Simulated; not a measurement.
# AuAl2Se4, a composed functional: a self-consistent calculation at fixed positions

Program: an electronic-structure code (development build), plane waves with its own PAW datasets. The cell is a known structure type with other elements put in, at an estimated volume. It was generated, and needn't be a real material.

## Input

Lengths are in Å, energies in eV and positions fractional. Keys for the starting density, mixing and convergence are left out.

```yaml
crystal:
  lattice:
    - [0.0, 5.566054, 0.0]
    - [5.566054, 0.0, 0.0]
    - [2.783027, 2.783027, -5.512447]
  atoms:
    - { symbol: Au, position: [0.0, 0.0, 0.0] }
    - { symbol: Al, position: [0.75, 0.25, 0.5] }
    - { symbol: Se, position: [0.38, 0.39, 0.74] }
    - { symbol: Se, position: [0.61, 0.12, 0.26] }
    - { symbol: Se, position: [0.88, 0.87, 0.74] }
    - { symbol: Se, position: [0.13, 0.62, 0.26] }
    - { symbol: Al, position: [0.5, 0.5, 0.0] }
kpoints:
  mp_grid: { grid: [4, 4, 3], shift: [0.0, 0.0, 0.5] }
magnetization:
  spin_polarized: false
scf:
  occupations: { method: gaussian, width: 0.0645 }
  lower_state_search: "off"
hamiltonian:
  pseudopotentials: { kind: paw }
  xc: { exchange: pbe, correlation: lyp }
basis:
  ecutwfc: 420
```

## Result

- Free energy: -36090.9454 eV per cell, -5155.8493 eV per atom (its zero depends on the PAW datasets)
- Energy extrapolated to zero smearing: -36090.9374 eV per cell
- Valence electrons: 89
- k-points at the start of the run: 26
- Spin: not polarised

Electrons near each atom are the smooth valence density's integral over a sphere (radii in Å: Au 1.40, Al 1.40, Se 1.40). The spheres may overlap, only waves up to 11 Å⁻¹ are summed, and the values aren't ionic charges.

| Atom | Electrons |
|---|---|
| Au 1 | 18.03 |
| Al 2 | 2.26 |
| Se 3 | 15.18 |
| Se 4 | 15.18 |
| Se 5 | 15.18 |
| Se 6 | 15.18 |
| Al 7 | 2.28 |

Long-wave Fourier components of the smooth valence density, as its integral over the cell times exp(-iG·r), in electrons:

| h k l | d, Å | Re | Im |
|---|---|---|---|
| 0 0 1 | 5.512 | 12.7 | 0.00 |
| 0 1 0 | 4.969 | 13.0 | -0.25 |
| 0 1 1 | 4.969 | 13.0 | 0.25 |
| 1 0 0 | 4.969 | 13.0 | 0.25 |
| 1 0 1 | 4.969 | 13.0 | -0.25 |
| 1 1 1 | 3.936 | 14.0 | 0.00 |
| 1 -1 0 | 3.936 | 14.0 | 0.00 |
| 1 1 0 | 3.203 | 13.6 | 45.3 |
| 1 1 2 | 3.203 | 13.6 | -45.3 |
| 1 -1 1 | 3.203 | 13.6 | 45.3 |
| 1 -1 -1 | 3.203 | 13.6 | -45.3 |
| 0 1 2 | 3.067 | 12.5 | -1.27 |
| 0 1 -1 | 3.067 | 12.5 | 1.27 |
| 1 0 2 | 3.067 | 12.5 | 1.27 |

This state isn't known to be the ground state.
